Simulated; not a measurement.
# NaHGaCa, PBE: a self-consistent calculation at fixed positions

Program: an electronic-structure code (development build), plane waves with its own PAW datasets. The cell is a known structure type with other elements put in, then strained and with its atoms displaced. It was generated, and needn't be a real material.

## Input

Lengths are in Å, energies in eV and positions fractional. Keys for the starting density, mixing and convergence are left out.

```yaml
crystal:
  lattice:
    - [2.142948, 3.721363, -0.034591]
    - [-2.066817, 3.677408, -0.015012]
    - [-0.022639, -0.033113, 4.875971]
  atoms:
    - { symbol: Na, position: [0.694262, 0.651609, 0.57047] }
    - { symbol: H, position: [0.638709, 0.667157, 0.93135] }
    - { symbol: Ga, position: [0.336133, 0.31269, 0.432527] }
    - { symbol: Ca, position: [0.978472, 0.031837, 0.997889] }
kpoints:
  mp_grid: { grid: [5, 5, 4], shift: [0.5, 0.5, 0.5] }
magnetization:
  spin_polarized: false
scf:
  occupations: { method: fermi_dirac }
  lower_state_search: "off"
hamiltonian:
  pseudopotentials: { kind: paw }
  xc: pbe
basis:
  ecutwfc: 420
```

## Result

- Free energy: -7101.2964 eV per cell, -1775.3241 eV per atom (its zero depends on the PAW datasets)
- Energy extrapolated to zero smearing: -7101.2518 eV per cell
- Valence electrons: 33
- k-points at the start of the run: 50
- Spin: not polarised

Electrons near each atom are the smooth valence density's integral over a sphere (radii in Å: Na 1.40, H 0.66, Ga 1.40, Ca 1.40). The spheres may overlap, only waves up to 11 Å⁻¹ are summed, and the values aren't ionic charges.

| Atom | Electrons |
|---|---|
| Na 1 | 8.74 |
| H 2 | 0.65 |
| Ga 3 | 11.90 |
| Ca 4 | 8.41 |

Long-wave Fourier components of the smooth valence density, as its integral over the cell times exp(-iG·r), in electrons:

| h k l | d, Å | Re | Im |
|---|---|---|---|
| 0 0 1 | 4.875 | -8.67 | -0.76 |
| 1 1 0 | 3.699 | -3.83 | 0.94 |
| 1 0 0 | 3.691 | -1.74 | -0.35 |
| 0 1 0 | 3.626 | -2.08 | -3.96 |
| 1 1 -1 | 2.966 | 7.87 | -3.23 |
| 1 0 -1 | 2.964 | 17.3 | 1.92 |
| 1 1 1 | 2.928 | 18.9 | -2.11 |
| 1 0 1 | 2.922 | 5.11 | 3.41 |
| 0 1 1 | 2.911 | 5.55 | 1.84 |
| 0 1 -1 | 2.908 | 17.4 | 2.50 |
| 0 0 2 | 2.438 | 14.2 | 1.93 |
| 2 1 0 | 2.147 | 17.2 | -0.23 |
| 1 2 0 | 2.109 | 16.8 | 0.90 |
| 1 -1 0 | 2.104 | 16.6 | -1.16 |

This state isn't known to be the ground state.
